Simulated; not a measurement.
# Si4Nb4Ir4, r2SCAN: a self-consistent calculation at fixed positions

Program: an electronic-structure code (development build), plane waves with its own PAW datasets. The cell matches entry 7222610 of the Crystallography Open Database, at 0.997 times its volume per atom.

## Input

Lengths are in Å, energies in eV and positions fractional. Keys for the starting density, mixing and convergence are left out.

```yaml
crystal:
  lattice:
    - [6.40688198, 0.0, 0.0]
    - [0.0, 3.79135711, 0.0]
    - [0.0, 0.0, 7.27039783]
  atoms:
    - { symbol: Si, position: [0.7296, 0.25, 0.3745] }
    - { symbol: Si, position: [0.7704, 0.75, 0.8745] }
    - { symbol: Si, position: [0.2296, 0.25, 0.1255] }
    - { symbol: Si, position: [0.2704, 0.75, 0.6255] }
    - { symbol: Nb, position: [0.976, 0.25, 0.6723] }
    - { symbol: Nb, position: [0.524, 0.75, 0.1723] }
    - { symbol: Nb, position: [0.476, 0.25, 0.8277] }
    - { symbol: Nb, position: [0.024, 0.75, 0.3277] }
    - { symbol: Ir, position: [0.35432, 0.25, 0.43691] }
    - { symbol: Ir, position: [0.14568, 0.75, 0.93691] }
    - { symbol: Ir, position: [0.85432, 0.25, 0.06309] }
    - { symbol: Ir, position: [0.64568, 0.75, 0.56309] }
kpoints:
  mp_grid: { grid: [3, 5, 3], shift: [0.5, 0.0, 0.0] }
magnetization:
  spin_polarized: false
scf:
  occupations: { method: fermi_dirac }
  lower_state_search: "off"
hamiltonian:
  pseudopotentials: { kind: paw }
  xc: r2scan
basis:
  ecutwfc: 500
```

## Result

- Free energy: -68616.9546 eV per cell, -5718.0795 eV per atom (its zero depends on the PAW datasets)
- Energy extrapolated to zero smearing: -68616.9045 eV per cell
- Valence electrons: 136
- k-points at the start of the run: 12
- Spin: not polarised

Electrons near each atom are the smooth valence density's integral over a sphere (radii in Å: Si 1.40, Nb 1.40, Ir 1.40). The spheres may overlap, only waves up to 11 Å⁻¹ are summed, and the values aren't ionic charges.

| Atom | Electrons |
|---|---|
| Si 1 | 4.25 |
| Si 2 | 4.25 |
| Si 3 | 4.25 |
| Si 4 | 4.25 |
| Nb 5 | 11.33 |
| Nb 6 | 11.33 |
| Nb 7 | 11.33 |
| Nb 8 | 11.33 |
| Ir 9 | 16.42 |
| Ir 10 | 16.42 |
| Ir 11 | 16.42 |
| Ir 12 | 16.42 |

Long-wave Fourier components of the smooth valence density, as its integral over the cell times exp(-iG·r), in electrons:

| h k l | d, Å | Re | Im |
|---|---|---|---|
| 1 0 1 | 4.807 | 13.3 | 0.00 |
| 1 0 -1 | 4.807 | 13.3 | 0.00 |
| 0 0 2 | 3.635 | 14.7 | 0.00 |
| 0 1 1 | 3.362 | 5.58 | 0.00 |
| 0 1 -1 | 3.362 | -5.58 | 0.00 |
| 2 0 0 | 3.203 | 11.6 | 0.00 |
| 1 0 2 | 3.162 | 22.3 | 0.00 |
| 1 0 -2 | 3.162 | -22.3 | 0.00 |
| 1 1 1 | 2.977 | 24.1 | 0.00 |
| 1 1 -1 | 2.977 | 24.1 | 0.00 |
| 1 -1 1 | 2.977 | -24.1 | 0.00 |
| 1 -1 -1 | 2.977 | -24.1 | 0.00 |
| 2 0 1 | 2.932 | 6.95 | 0.00 |
| 2 0 -1 | 2.932 | -6.95 | 0.00 |

This state isn't known to be the ground state.
